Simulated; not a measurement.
# Fe2O6Ba2, a composed functional: a self-consistent calculation at fixed positions

Program: an electronic-structure code (development build), plane waves with its own PAW datasets. The cell is a slab in vacuum. It was generated, and needn't be a real material.

## Input

Lengths are in Å, energies in eV and positions fractional. Keys for the starting density, mixing and convergence are left out.

```yaml
crystal:
  lattice:
    - [3.862514, 0.0, 0.0]
    - [0.058866, 3.866815, 0.0]
    - [0.0, 0.0, 16.752811]
  atoms:
    - { symbol: Fe, position: [0.491774, 0.526342, 0.184331], spin: 4.0 }
    - { symbol: Fe, position: [0.487109, 0.559387, 0.425629], spin: 4.0 }
    - { symbol: O, position: [0.479933, 0.020689, 0.177709] }
    - { symbol: O, position: [0.471138, 0.03926, 0.425545] }
    - { symbol: O, position: [0.487198, 0.494379, 0.060119] }
    - { symbol: O, position: [0.483506, 0.517668, 0.299074] }
    - { symbol: O, position: [0.990298, 0.506456, 0.181687] }
    - { symbol: O, position: [0.987728, 0.541668, 0.424817] }
    - { symbol: Ba, position: [0.000427, 0.004973, 0.058497] }
    - { symbol: Ba, position: [0.968725, 0.040186, 0.303006] }
kpoints:
  mp_grid: { grid: [5, 5, 1], shift: [0.0, 0.0, 0.0] }
magnetization:
  spin_polarized: true
scf:
  occupations: { method: fermi_dirac, width: 0.0662 }
hamiltonian:
  pseudopotentials: { kind: paw }
  xc: { exchange: { slater: 0.8, rpbe: 0.2 }, correlation: vwn5 }
basis:
  ecutwfc: 420
```

## Result

- Free energy: -23896.2321 eV per cell, -2389.6232 eV per atom (its zero depends on the PAW datasets)
- Energy extrapolated to zero smearing: -23896.2156 eV per cell
- Valence electrons: 88
- k-points at the start of the run: 13
- Spin: collinear
- Total spin moment of the cell: about 7.2 μB

Electrons near each atom are the smooth valence density's integral over a sphere (radii in Å: Fe 1.40, O 0.95, Ba 1.40). The spheres may overlap, only waves up to 11 Å⁻¹ are summed, and the values aren't ionic charges. The spin moments are the program's own, from other spheres that don't overlap.

| Atom | Electrons | Spin moment, μB |
|---|---|---|
| Fe 1 | 16.44 | 2.42 |
| Fe 2 | 16.01 | 2.78 |
| O 3 | 5.63 | 0.14 |
| O 4 | 5.56 | 0.30 |
| O 5 | 5.55 | 0.07 |
| O 6 | 5.62 | 0.18 |
| O 7 | 5.63 | 0.15 |
| O 8 | 5.56 | 0.30 |
| Ba 9 | 7.41 | 0.01 |
| Ba 10 | 7.46 | 0.01 |

Long-wave Fourier components of the smooth valence density, as its integral over the cell times exp(-iG·r), in electrons:

| h k l | d, Å | Re | Im |
|---|---|---|---|
| 0 0 1 | 16.753 | -3.80 | -58.2 |
| 0 0 2 | 8.376 | -2.65 | 0.23 |
| 0 0 3 | 5.584 | -12.3 | -22.0 |
| 0 0 4 | 4.188 | -6.06 | 24.2 |
| 0 1 0 | 3.867 | -24.4 | 5.24 |
| 1 0 0 | 3.862 | -25.1 | -2.47 |
| 0 1 1 | 3.768 | 7.94 | 13.4 |
| 0 1 -1 | 3.768 | 2.29 | -20.5 |
| 1 0 1 | 3.763 | 4.24 | 17.6 |
| 1 0 -1 | 3.763 | 6.84 | -16.8 |
| 0 1 2 | 3.511 | -0.40 | 1.57 |
| 0 1 -2 | 3.511 | 4.29 | 1.92 |
| 1 0 2 | 3.507 | 1.03 | -1.18 |
| 1 0 -2 | 3.507 | 1.14 | -0.51 |

This state isn't known to be the ground state.
